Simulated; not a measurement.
# Cl6Pr2, r2SCAN +U: a self-consistent calculation at fixed positions

Program: an electronic-structure code (development build), plane waves with its own PAW datasets. The cell is a known structure type with other elements put in, at an estimated volume. It was generated, and needn't be a real material.

## Input

Lengths are in Å, energies in eV and positions fractional. Keys for the starting density, mixing and convergence are left out.

```yaml
crystal:
  lattice:
    - [7.466442, 0.0, 0.0]
    - [-3.733221, 6.466129, 0.0]
    - [0.0, 0.0, 4.262203]
  atoms:
    - { symbol: Cl, position: [0.3877, 0.3019, 0.25] }
    - { symbol: Cl, position: [0.0858, 0.3877, 0.75] }
    - { symbol: Cl, position: [0.6981, 0.0858, 0.25] }
    - { symbol: Cl, position: [0.6123, 0.6981, 0.75] }
    - { symbol: Cl, position: [0.9142, 0.6123, 0.25] }
    - { symbol: Cl, position: [0.3019, 0.9142, 0.75] }
    - { symbol: Pr, position: [0.3333, 0.6667, 0.25] }
    - { symbol: Pr, position: [0.6666, 0.3333, 0.75] }
kpoints:
  mp_grid: { grid: [3, 3, 4], shift: [0.0, 0.0, 0.0] }
magnetization:
  spin_polarized: true
scf:
  occupations: { method: fermi_dirac }
hamiltonian:
  pseudopotentials: { kind: paw }
  xc: r2scan
  hubbard:
    projectors: all-electron-ortho-atomic
    sites:
      - { species: Pr, l: f, u_eff: 7.18 }
      - { species: Cl, l: p, u_eff: 0.0 }
    v: [{ species: [Pr, Cl], l: [f, p], v: 0.93, r_cut: 3.487 }]
basis:
  ecutwfc: 500
```

## Result

- Free energy: -20419.2555 eV per cell, -2552.4069 eV per atom (its zero depends on the PAW datasets)
- Energy extrapolated to zero smearing: -20419.2555 eV per cell
- Valence electrons: 68
- k-points at the start of the run: 19 (the crystal's symmetry wasn't imposed)
- Spin: collinear
- Total spin moment of the cell: about 4.0 μB

Electrons near each atom are the smooth valence density's integral over a sphere (radii in Å: Cl 1.28, Pr 1.40). The spheres may overlap, only waves up to 11 Å⁻¹ are summed, and the values aren't ionic charges. The spin moments are the program's own, from other spheres that don't overlap.

| Atom | Electrons | Spin moment, μB |
|---|---|---|
| Cl 1 | 6.28 | -0.01 |
| Cl 2 | 6.28 | -0.01 |
| Cl 3 | 6.28 | -0.01 |
| Cl 4 | 6.28 | -0.01 |
| Cl 5 | 6.28 | -0.01 |
| Cl 6 | 6.28 | -0.01 |
| Pr 7 | 10.17 | 1.99 |
| Pr 8 | 10.17 | 1.99 |

Long-wave Fourier components of the smooth valence density, as its integral over the cell times exp(-iG·r), in electrons:

| h k l | d, Å | Re | Im |
|---|---|---|---|
| 0 1 0 | 6.466 | -12.9 | 0.00 |
| 1 0 0 | 6.466 | -12.9 | 0.00 |
| 1 -1 0 | 6.466 | -12.9 | 0.00 |
| 1 1 0 | 3.733 | 3.95 | 0.00 |
| 1 -2 0 | 3.733 | 3.95 | 0.00 |
| 2 -1 0 | 3.733 | 3.95 | 0.01 |
| 0 1 1 | 3.559 | 4.63 | 0.00 |
| 0 1 -1 | 3.559 | -4.63 | 0.00 |
| 1 0 1 | 3.559 | -4.63 | 0.00 |
| 1 0 -1 | 3.559 | 4.63 | 0.00 |
| 1 -1 1 | 3.559 | 4.63 | 0.00 |
| 1 -1 -1 | 3.559 | -4.63 | 0.00 |
| 0 2 0 | 3.233 | -7.17 | 0.00 |
| 2 0 0 | 3.233 | -7.16 | 0.00 |

This state isn't known to be the ground state. An open f shell has many self-consistent states, and a run often ends in a higher one.
